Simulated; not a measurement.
# Br6C2H2, a composed functional: a self-consistent calculation at fixed positions

Program: an electronic-structure code (development build), plane waves with its own PAW datasets. The cell is strained, with displaced atoms. It was generated, and needn't be a real material.

## Input

Lengths are in Å, energies in eV and positions fractional. Keys for the starting density, mixing and convergence are left out.

```yaml
crystal:
  lattice:
    - [6.449413, -0.099552, -0.058726]
    - [-3.310921, 5.492812, 0.248518]
    - [-0.066533, 0.286699, 7.354325]
  atoms:
    - { symbol: Br, position: [0.685155, 0.65328, 0.00558] }
    - { symbol: Br, position: [0.049915, 0.693135, 0.495233] }
    - { symbol: Br, position: [0.343753, 0.031389, 0.009598] }
    - { symbol: Br, position: [0.323464, 0.362114, 0.504684] }
    - { symbol: Br, position: [0.936751, 0.304363, 0.005338] }
    - { symbol: Br, position: [0.629626, 0.946699, 0.503715] }
    - { symbol: C, position: [0.660865, 0.335343, 0.072593] }
    - { symbol: C, position: [0.330045, 0.654401, 0.569012] }
    - { symbol: H, position: [0.672134, 0.349998, 0.2353] }
    - { symbol: H, position: [0.329748, 0.671854, 0.736714] }
kpoints:
  mp_grid: { grid: [2, 2, 2], shift: [0, 0, 0] }
magnetization:
  spin_polarized: false
scf:
  occupations: { method: gaussian, width: 0.0315 }
hamiltonian:
  pseudopotentials: { kind: paw }
  xc:
    exchange: hjs_pbesol
    correlation: pbesol
    exx: { coeff: 0.184, omega: 0.226 }
basis:
  ecutwfc: 420
```

## Result

The hybrid ran on the mesh above. Its free energy and density were then corrected to a 4×4×3 mesh, by adding the change that a PBEsol run showed between the two meshes.

- Free energy: -17010.0279 eV per cell, -1701.0028 eV per atom (its zero depends on the PAW datasets)
- Valence electrons: 52
- k-points at the start of the run: 8
- Spin: not polarised

Electrons near each atom are the smooth valence density's integral over a sphere (radii in Å: Br 1.40, C 1.06, H 0.66). The spheres may overlap, only waves up to 11 Å⁻¹ are summed, and the values aren't ionic charges.

| Atom | Electrons |
|---|---|
| Br 1 | 6.10 |
| Br 2 | 6.09 |
| Br 3 | 6.07 |
| Br 4 | 6.13 |
| Br 5 | 6.12 |
| Br 6 | 6.24 |
| C 7 | 3.79 |
| C 8 | 3.88 |
| H 9 | 0.73 |
| H 10 | 0.69 |

Long-wave Fourier components of the smooth valence density, as its integral over the cell times exp(-iG·r), in electrons:

| h k l | d, Å | Re | Im |
|---|---|---|---|
| 0 0 1 | 7.336 | -0.05 | -0.70 |
| 1 -1 0 | 5.618 | -4.53 | -0.13 |
| 1 0 0 | 5.471 | -5.19 | -0.10 |
| 0 1 0 | 5.428 | -4.23 | 0.96 |
| 1 -1 -1 | 4.583 | 3.94 | -8.70 |
| 0 1 1 | 4.538 | -2.53 | -8.56 |
| 1 0 1 | 4.441 | 3.98 | 8.97 |
| 1 -1 1 | 4.347 | -3.92 | -8.02 |
| 1 0 -1 | 4.332 | -2.85 | 9.02 |
| 0 1 -1 | 4.208 | 3.82 | -8.06 |
| 0 0 2 | 3.668 | 24.2 | -5.70 |
| 2 -1 0 | 3.223 | -4.00 | -0.56 |
| 1 -2 0 | 3.197 | -2.99 | -0.42 |
| 0 1 2 | 3.157 | -1.32 | 2.34 |

This state isn't known to be the ground state.
